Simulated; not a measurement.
# MnO2H2, ωPBEh: a self-consistent calculation at fixed positions

Program: an electronic-structure code (development build), plane waves with its own PAW datasets. The cell matches entry 1548809 of the Crystallography Open Database, at 1.045 times its volume per atom.

## Input

Lengths are in Å, energies in eV and positions fractional. Keys for the starting density, mixing and convergence are left out.

```yaml
crystal:
  lattice:
    - [1.649101, 2.856325, 0.0]
    - [-1.649101, 2.856325, 0.0]
    - [0.0, 0.0, 4.546446]
  atoms:
    - { symbol: Mn, position: [0.0, 0.0, 0.0], spin: 4.5 }
    - { symbol: O, position: [0.3333, 0.3334, 0.226] }
    - { symbol: O, position: [0.6667, 0.6666, 0.774] }
    - { symbol: H, position: [0.3333, 0.3334, 0.446] }
    - { symbol: H, position: [0.6667, 0.6666, 0.554] }
kpoints:
  mp_grid: { grid: [6, 6, 4], shift: [0, 0, 0] }
magnetization:
  spin_polarized: true
scf:
  occupations: { method: fermi_dirac }
hamiltonian:
  pseudopotentials: { kind: paw }
  xc: wpbeh
basis:
  ecutwfc: 420
```

## Result

- Free energy: -5067.3987 eV per cell, -1013.4797 eV per atom (its zero depends on the PAW datasets)
- Energy extrapolated to zero smearing: -5067.3987 eV per cell
- Valence electrons: 29
- k-points at the start of the run: 47
- Spin: collinear
- Total spin moment of the cell: about 5.0 μB

Electrons near each atom are the smooth valence density's integral over a sphere (radii in Å: Mn 1.40, O 0.95, H 0.66). The spheres may overlap, only waves up to 11 Å⁻¹ are summed, and the values aren't ionic charges. The spin moments are the program's own, from other spheres that don't overlap.

| Atom | Electrons | Spin moment, μB |
|---|---|---|
| Mn 1 | 14.19 | 4.26 |
| O 2 | 5.88 | 0.04 |
| O 3 | 5.88 | 0.04 |
| H 4 | 0.98 | 0.00 |
| H 5 | 0.98 | 0.00 |

Long-wave Fourier components of the smooth valence density, as its integral over the cell times exp(-iG·r), in electrons:

| h k l | d, Å | Re | Im |
|---|---|---|---|
| 0 0 1 | 4.546 | 12.7 | 0.00 |
| 0 1 0 | 2.856 | 5.18 | 0.00 |
| 1 0 0 | 2.856 | 5.18 | 0.00 |
| 1 1 0 | 2.856 | 5.18 | 0.00 |
| 0 1 1 | 2.419 | 2.02 | 0.00 |
| 0 1 -1 | 2.419 | 15.6 | 0.00 |
| 1 0 1 | 2.419 | 2.01 | 0.00 |
| 1 0 -1 | 2.419 | 15.6 | 0.00 |
| 1 1 1 | 2.419 | 15.6 | 0.00 |
| 1 1 -1 | 2.419 | 2.01 | 0.00 |
| 0 0 2 | 2.273 | 2.18 | 0.00 |
| 0 1 2 | 1.779 | 8.02 | 0.00 |
| 0 1 -2 | 1.779 | 9.96 | 0.00 |
| 1 0 2 | 1.779 | 8.01 | 0.00 |

This state isn't known to be the ground state.
